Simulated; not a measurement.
# Rb4S6Ir2, r2SCAN: a self-consistent calculation at fixed positions

Program: an electronic-structure code (development build), plane waves with its own PAW datasets. The cell is a known structure type with other elements put in, at an estimated volume. It was generated, and needn't be a real material.

## Input

Lengths are in Å, energies in eV and positions fractional. Keys for the starting density, mixing and convergence are left out.

```yaml
crystal:
  lattice:
    - [0.0, 6.968835, 0.0]
    - [6.78272, -3.484418, 0.0]
    - [-1.270501, 3.484418, -8.047378]
  atoms:
    - { symbol: Rb, position: [0.8099, 0.4377, 0.8179] }
    - { symbol: Rb, position: [0.1901, 0.5623, 0.1821] }
    - { symbol: S, position: [0.1117, 0.8156, 0.5922] }
    - { symbol: S, position: [0.8883, 0.1844, 0.4078] }
    - { symbol: Ir, position: [0.1197, 0.054, 0.8146] }
    - { symbol: Ir, position: [0.8803, 0.946, 0.1854] }
    - { symbol: S, position: [0.2864, 0.0, 0.0] }
    - { symbol: S, position: [0.7136, 0.0, 0.0] }
    - { symbol: Rb, position: [0.586, 0.8029, 0.6309] }
    - { symbol: Rb, position: [0.414, 0.1971, 0.3691] }
    - { symbol: S, position: [0.2984, 0.372, 0.7752] }
    - { symbol: S, position: [0.7016, 0.628, 0.2248] }
kpoints:
  mp_grid: { grid: [3, 3, 3], shift: [0.0, 0.0, 0.0] }
magnetization:
  spin_polarized: false
scf:
  occupations: { method: fermi_dirac }
  lower_state_search: "off"
hamiltonian:
  pseudopotentials: { kind: paw }
  xc: r2scan
total_charge: 2
basis:
  ecutwfc: 500
```

## Result

- Free energy: -42461.0664 eV per cell, -3538.4222 eV per atom (its zero depends on the PAW datasets)
- Energy extrapolated to zero smearing: -42460.8886 eV per cell
- Valence electrons: 104
- k-points at the start of the run: 10
- Spin: not polarised

Electrons near each atom are the smooth valence density's integral over a sphere (radii in Å: Rb 1.40, S 1.32, Ir 1.40). The spheres may overlap, only waves up to 11 Å⁻¹ are summed, and the values aren't ionic charges.

| Atom | Electrons |
|---|---|
| Rb 1 | 7.43 |
| Rb 2 | 7.43 |
| S 3 | 5.23 |
| S 4 | 5.23 |
| Ir 5 | 15.78 |
| Ir 6 | 15.78 |
| S 7 | 5.04 |
| S 8 | 5.04 |
| Rb 9 | 7.44 |
| Rb 10 | 7.44 |
| S 11 | 5.25 |
| S 12 | 5.25 |

Long-wave Fourier components of the smooth valence density, as its integral over the cell times exp(-iG·r), in electrons:

| h k l | d, Å | Re | Im |
|---|---|---|---|
| 0 0 1 | 8.047 | 11.5 | 0.00 |
| 0 1 0 | 6.700 | 26.6 | 0.00 |
| 1 -1 1 | 5.916 | 16.6 | 0.00 |
| 1 0 0 | 5.916 | 16.6 | 0.00 |
| 1 0 1 | 5.637 | 23.2 | 0.00 |
| 1 -1 0 | 5.637 | 23.2 | 0.00 |
| 0 1 -1 | 5.596 | 1.42 | 0.00 |
| 0 1 1 | 4.794 | 12.6 | 0.00 |
| 1 0 -1 | 4.205 | -3.30 | 0.00 |
| 1 -1 2 | 4.205 | -3.30 | 0.00 |
| 0 0 2 | 4.024 | -21.8 | 0.00 |
| 1 0 2 | 3.915 | -3.78 | 0.00 |
| 1 -1 -1 | 3.915 | -3.78 | 0.00 |
| 1 1 0 | 3.773 | 4.18 | 0.00 |

This state isn't known to be the ground state.
